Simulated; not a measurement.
# Se6PdTa2, PBEsol: a self-consistent calculation at fixed positions

Program: an electronic-structure code (development build), plane waves with its own PAW datasets. The cell is a known structure type with other elements put in, at an estimated volume. It was generated, and needn't be a real material.

## Input

Lengths are in Å, energies in eV and positions fractional. Keys for the starting density, mixing and convergence are left out.

```yaml
crystal:
  lattice:
    - [0.0, 3.46001, 0.0]
    - [6.232142, -1.730005, 0.0]
    - [-1.662983, 1.730005, -9.502497]
  atoms:
    - { symbol: Se, position: [0.01129, 0.78154, 0.75896] }
    - { symbol: Se, position: [0.98871, 0.21846, 0.24104] }
    - { symbol: Pd, position: [0.0, 0.0, 0.0] }
    - { symbol: Se, position: [0.78096, 0.68914, 0.12722] }
    - { symbol: Se, position: [0.21904, 0.31086, 0.87278] }
    - { symbol: Ta, position: [0.31514, 0.92395, 0.29367] }
    - { symbol: Ta, position: [0.68486, 0.07605, 0.70633] }
    - { symbol: Se, position: [0.34127, 0.22245, 0.53991] }
    - { symbol: Se, position: [0.65873, 0.77755, 0.46009] }
kpoints:
  mp_grid: { grid: [5, 3, 2], shift: [0.5, 0.5, 0.0] }
magnetization:
  spin_polarized: false
scf:
  occupations: { method: fermi_dirac }
  lower_state_search: "off"
hamiltonian:
  pseudopotentials: { kind: paw }
  xc: pbesol
basis:
  ecutwfc: 420
```

## Result

- Free energy: -59071.0657 eV per cell, -6563.4517 eV per atom (its zero depends on the PAW datasets)
- Energy extrapolated to zero smearing: -59071.0395 eV per cell
- Valence electrons: 140
- k-points at the start of the run: 16
- Spin: not polarised

Electrons near each atom are the smooth valence density's integral over a sphere (radii in Å: Se 1.40, Pd 1.40, Ta 1.40). The spheres may overlap, only waves up to 11 Å⁻¹ are summed, and the values aren't ionic charges.

| Atom | Electrons |
|---|---|
| Se 1 | 15.06 |
| Se 2 | 15.06 |
| Pd 3 | 17.39 |
| Se 4 | 15.09 |
| Se 5 | 15.09 |
| Ta 6 | 11.19 |
| Ta 7 | 11.19 |
| Se 8 | 15.08 |
| Se 9 | 15.08 |

Long-wave Fourier components of the smooth valence density, as its integral over the cell times exp(-iG·r), in electrons:

| h k l | d, Å | Re | Im |
|---|---|---|---|
| 0 0 1 | 9.502 | 4.06 | 0.00 |
| 0 1 0 | 6.139 | 35.0 | 0.00 |
| 0 1 -1 | 5.617 | -8.22 | 0.00 |
| 0 1 1 | 4.793 | 5.71 | 0.00 |
| 0 0 2 | 4.751 | -5.19 | 0.00 |
| 0 1 -2 | 4.117 | -4.57 | 0.00 |
| 0 1 2 | 3.478 | 5.02 | 0.00 |
| 1 0 0 | 3.307 | 21.6 | 0.00 |
| 1 -1 1 | 3.307 | 21.6 | 0.00 |
| 1 0 1 | 3.255 | 40.1 | 0.00 |
| 1 -1 0 | 3.255 | 40.1 | 0.00 |
| 0 0 3 | 3.167 | -14.5 | 0.00 |
| 0 2 -1 | 3.080 | 24.6 | 0.00 |
| 0 2 0 | 3.069 | -37.4 | 0.00 |

This state isn't known to be the ground state.
